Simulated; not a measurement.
# S2Ho2, r2SCAN: a self-consistent calculation at fixed positions

Program: an electronic-structure code (development build), plane waves with its own PAW datasets. The cell is strained, with displaced atoms. It was generated, and needn't be a real material.

## Input

Lengths are in Å, energies in eV and positions fractional. Keys for the starting density, mixing and convergence are left out.

```yaml
crystal:
  lattice:
    - [-2.636907, 5.216554, 2.668185]
    - [2.607748, 0.02347, 2.592086]
    - [2.631537, 2.605752, -0.00032]
  atoms:
    - { symbol: S, position: [0.247391, 0.72023, 0.521889] }
    - { symbol: S, position: [0.722365, 0.098277, 0.558269] }
    - { symbol: Ho, position: [0.014641, 0.981146, 0.929548] }
    - { symbol: Ho, position: [0.469399, 0.50267, 0.060549] }
kpoints:
  mp_grid: { grid: [3, 6, 6], shift: [0.5, 0.5, 0.0] }
magnetization:
  spin_polarized: false
scf:
  occupations: { method: fermi_dirac }
  lower_state_search: standard
hamiltonian:
  pseudopotentials: { kind: paw }
  xc: r2scan
basis:
  ecutwfc: 500
```

## Result

- Free energy: -24474.5527 eV per cell, -6118.6382 eV per atom (its zero depends on the PAW datasets)
- Energy extrapolated to zero smearing: -24474.2266 eV per cell
- Valence electrons: 54
- k-points at the start of the run: 54
- Spin: not polarised

Electrons near each atom are the smooth valence density's integral over a sphere (radii in Å: S 1.32, Ho 1.40). The spheres may overlap, only waves up to 11 Å⁻¹ are summed, and the values aren't ionic charges.

| Atom | Electrons |
|---|---|
| S 1 | 5.93 |
| S 2 | 5.75 |
| Ho 3 | 19.30 |
| Ho 4 | 19.51 |

Long-wave Fourier components of the smooth valence density, as the integral over the cell of the density times exp(-iG·r), in electrons:

| h k l | d, Å | Re | Im |
|---|---|---|---|
| 1 0 0 | 6.086 | -0.53 | -5.32 |
| 0 1 1 | 3.158 | -2.60 | 12.5 |
| 1 0 1 | 3.136 | -0.84 | 7.48 |
| 0 1 0 | 3.124 | 1.75 | 3.08 |
| 2 0 0 | 3.043 | 20.8 | 1.58 |
| 0 0 1 | 3.021 | 19.8 | 2.17 |
| 1 1 1 | 3.021 | 20.9 | 1.31 |
| 1 -1 0 | 2.984 | 22.0 | 2.38 |
| 1 -1 -1 | 2.627 | 24.0 | -1.52 |
| 1 1 0 | 2.611 | 27.2 | 4.75 |
| 2 0 1 | 2.601 | 28.1 | 2.92 |
| 1 0 -1 | 2.415 | 0.89 | -11.8 |
| 2 1 1 | 2.405 | 0.38 | 5.08 |
| 2 -1 0 | 2.383 | -0.29 | -7.53 |

This state isn't known to be the ground state. Spin polarisation was switched off, and a magnetic state may lie much lower.
